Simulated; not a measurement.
# P2B4Ho4, PBE +U: a self-consistent calculation at fixed positions

Program: an electronic-structure code (development build), plane waves with its own PAW datasets. The cell is a known structure type with other elements put in, at an estimated volume. It was generated, and needn't be a real material.

## Input

Lengths are in Å, energies in eV and positions fractional. Keys for the starting density, mixing and convergence are left out.

```yaml
crystal:
  lattice:
    - [5.12974595, 0.0, 0.0]
    - [0.0, 5.12974595, 0.0]
    - [0.0, 0.0, 8.80654536]
  atoms:
    - { symbol: P, position: [0.0, 0.5, 0.2184] }
    - { symbol: P, position: [0.5, 0.0, 0.7816] }
    - { symbol: B, position: [0.2424, 0.5, 0.0501] }
    - { symbol: B, position: [0.5, 0.7576, 0.9499] }
    - { symbol: B, position: [0.7576, 0.5, 0.0501] }
    - { symbol: B, position: [0.5, 0.2424, 0.9499] }
    - { symbol: Ho, position: [0.0, 0.0, 0.5] }
    - { symbol: Ho, position: [0.5, 0.5, 0.5] }
    - { symbol: Ho, position: [0.5, 0.0, 0.2113] }
    - { symbol: Ho, position: [0.0, 0.5, 0.7887] }
kpoints:
  mp_grid: { grid: [4, 4, 2], shift: [0.5, 0.5, 0.5] }
magnetization:
  spin_polarized: true
scf:
  occupations: { method: fermi_dirac, width: 0.1098 }
hamiltonian:
  pseudopotentials: { kind: paw }
  xc: pbe
  hubbard:
    projectors: all-electron-ortho-atomic
    sites: [{ species: Ho, l: f, u: 8.18, j: 0.62 }]
basis:
  ecutwfc: 420
```

## Result

- Free energy: -47410.5898 eV per cell, -4741.0590 eV per atom (its zero depends on the PAW datasets)
- Energy extrapolated to zero smearing: -47410.4946 eV per cell
- Valence electrons: 106
- k-points at the start of the run: 16 (the crystal's symmetry wasn't imposed)
- Spin: collinear
- Total spin moment of the cell: about 12.4 μB

Electrons near each atom are the smooth valence density's integral over a sphere (radii in Å: P 1.39, B 1.15, Ho 1.40). The spheres may overlap, only waves up to 11 Å⁻¹ are summed, and the values aren't ionic charges. The spin moments are the program's own, from other spheres that don't overlap.

| Atom | Electrons | Spin moment, μB |
|---|---|---|
| P 1 | 4.69 | -0.01 |
| P 2 | 4.69 | -0.01 |
| B 3 | 2.66 | -0.01 |
| B 4 | 2.66 | -0.01 |
| B 5 | 2.66 | -0.01 |
| B 6 | 2.66 | -0.01 |
| Ho 7 | 18.97 | 3.07 |
| Ho 8 | 18.97 | 3.06 |
| Ho 9 | 19.01 | 3.00 |
| Ho 10 | 19.01 | 3.00 |

Long-wave Fourier components of the smooth valence density, as its integral over the cell times exp(-iG·r), in electrons:

| h k l | d, Å | Re | Im |
|---|---|---|---|
| 0 0 1 | 8.806 | -17.6 | 0.00 |
| 0 1 0 | 5.130 | -4.34 | 0.00 |
| 1 0 0 | 5.130 | -4.34 | 0.00 |
| 0 1 1 | 4.433 | -3.82 | -24.9 |
| 0 1 -1 | 4.433 | -3.82 | 24.9 |
| 1 0 1 | 4.433 | -3.82 | 24.9 |
| 1 0 -1 | 4.433 | -3.82 | -24.9 |
| 0 0 2 | 4.403 | 5.09 | 0.00 |
| 1 1 0 | 3.627 | -5.65 | 0.00 |
| 1 -1 0 | 3.627 | -5.65 | 0.00 |
| 1 1 1 | 3.354 | -37.3 | 0.00 |
| 1 1 -1 | 3.354 | -37.3 | 0.00 |
| 1 -1 1 | 3.354 | -37.3 | 0.00 |
| 1 -1 -1 | 3.354 | -37.4 | 0.00 |

This state isn't known to be the ground state. An open f shell has many self-consistent states, and a run often ends in a higher one.
